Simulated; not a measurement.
# Yb2Cs2Se6Zn2, PBE: a self-consistent calculation at fixed positions

Program: an electronic-structure code (development build), plane waves with its own PAW datasets. The cell is a known structure type with other elements put in, then strained and with its atoms displaced. It was generated, and needn't be a real material.

## Input

Lengths are in Å, energies in eV and positions fractional. Keys for the starting density, mixing and convergence are left out.

```yaml
crystal:
  lattice:
    - [4.042054, 0.018092, 0.016162]
    - [1.986477, -7.693433, 0.054005]
    - [-0.042714, 0.063555, -10.71834]
  atoms:
    - { symbol: Yb, position: [0.939194, 0.01228, 0.986214] }
    - { symbol: Yb, position: [0.965577, 0.973142, 0.484235] }
    - { symbol: Cs, position: [0.716695, 0.515218, 0.757603] }
    - { symbol: Cs, position: [0.238349, 0.469916, 0.26116] }
    - { symbol: Se, position: [0.360429, 0.246575, 0.940491] }
    - { symbol: Se, position: [0.575886, 0.752587, 0.443792] }
    - { symbol: Se, position: [0.641333, 0.759797, 0.055751] }
    - { symbol: Se, position: [0.380619, 0.22388, 0.565582] }
    - { symbol: Se, position: [0.080643, 0.878703, 0.749985] }
    - { symbol: Se, position: [0.939426, 0.120749, 0.23633] }
    - { symbol: Zn, position: [0.477283, 0.087849, 0.748152] }
    - { symbol: Zn, position: [0.563267, 0.928319, 0.240841] }
kpoints:
  mp_grid: { grid: [5, 3, 2], shift: [0.5, 0.5, 0.0] }
magnetization:
  spin_polarized: false
scf:
  occupations: { method: fermi_dirac }
  lower_state_search: "off"
hamiltonian:
  pseudopotentials: { kind: paw }
  xc: pbe
basis:
  ecutwfc: 420
```

## Result

- Free energy: -78398.2085 eV per cell, -6533.1840 eV per atom (its zero depends on the PAW datasets)
- Energy extrapolated to zero smearing: -78397.9884 eV per cell
- Valence electrons: 186
- k-points at the start of the run: 16
- Spin: not polarised

Electrons near each atom are the smooth valence density's integral over a sphere (radii in Å: Yb 1.40, Cs 1.40, Se 1.40, Zn 1.40). The spheres may overlap, only waves up to 11 Å⁻¹ are summed, and the values aren't ionic charges.

| Atom | Electrons |
|---|---|
| Yb 1 | 22.10 |
| Yb 2 | 22.05 |
| Cs 3 | 6.71 |
| Cs 4 | 6.71 |
| Se 5 | 15.13 |
| Se 6 | 15.14 |
| Se 7 | 15.07 |
| Se 8 | 15.13 |
| Se 9 | 15.11 |
| Se 10 | 15.15 |
| Zn 11 | 11.52 |
| Zn 12 | 11.38 |

Long-wave Fourier components of the smooth valence density, as its integral over the cell times exp(-iG·r), in electrons:

| h k l | d, Å | Re | Im |
|---|---|---|---|
| 0 0 1 | 10.717 | 1.96 | 1.01 |
| 0 1 0 | 7.702 | 74.8 | 0.57 |
| 0 1 -1 | 6.290 | -9.61 | -5.86 |
| 0 1 1 | 6.219 | 10.6 | -6.16 |
| 0 0 2 | 5.359 | 21.3 | 4.55 |
| 0 1 -2 | 4.424 | 16.6 | 3.25 |
| 0 1 2 | 4.374 | 12.2 | 5.83 |
| 1 0 0 | 3.918 | 3.02 | 9.11 |
| 1 1 0 | 3.901 | 4.06 | 11.4 |
| 0 2 0 | 3.851 | 6.26 | 0.44 |
| 1 0 -1 | 3.686 | -15.4 | 9.31 |
| 1 1 -1 | 3.678 | 12.6 | 0.76 |
| 1 0 1 | 3.674 | 22.5 | 3.76 |
| 1 1 1 | 3.653 | -18.1 | 2.07 |

This state isn't known to be the ground state.
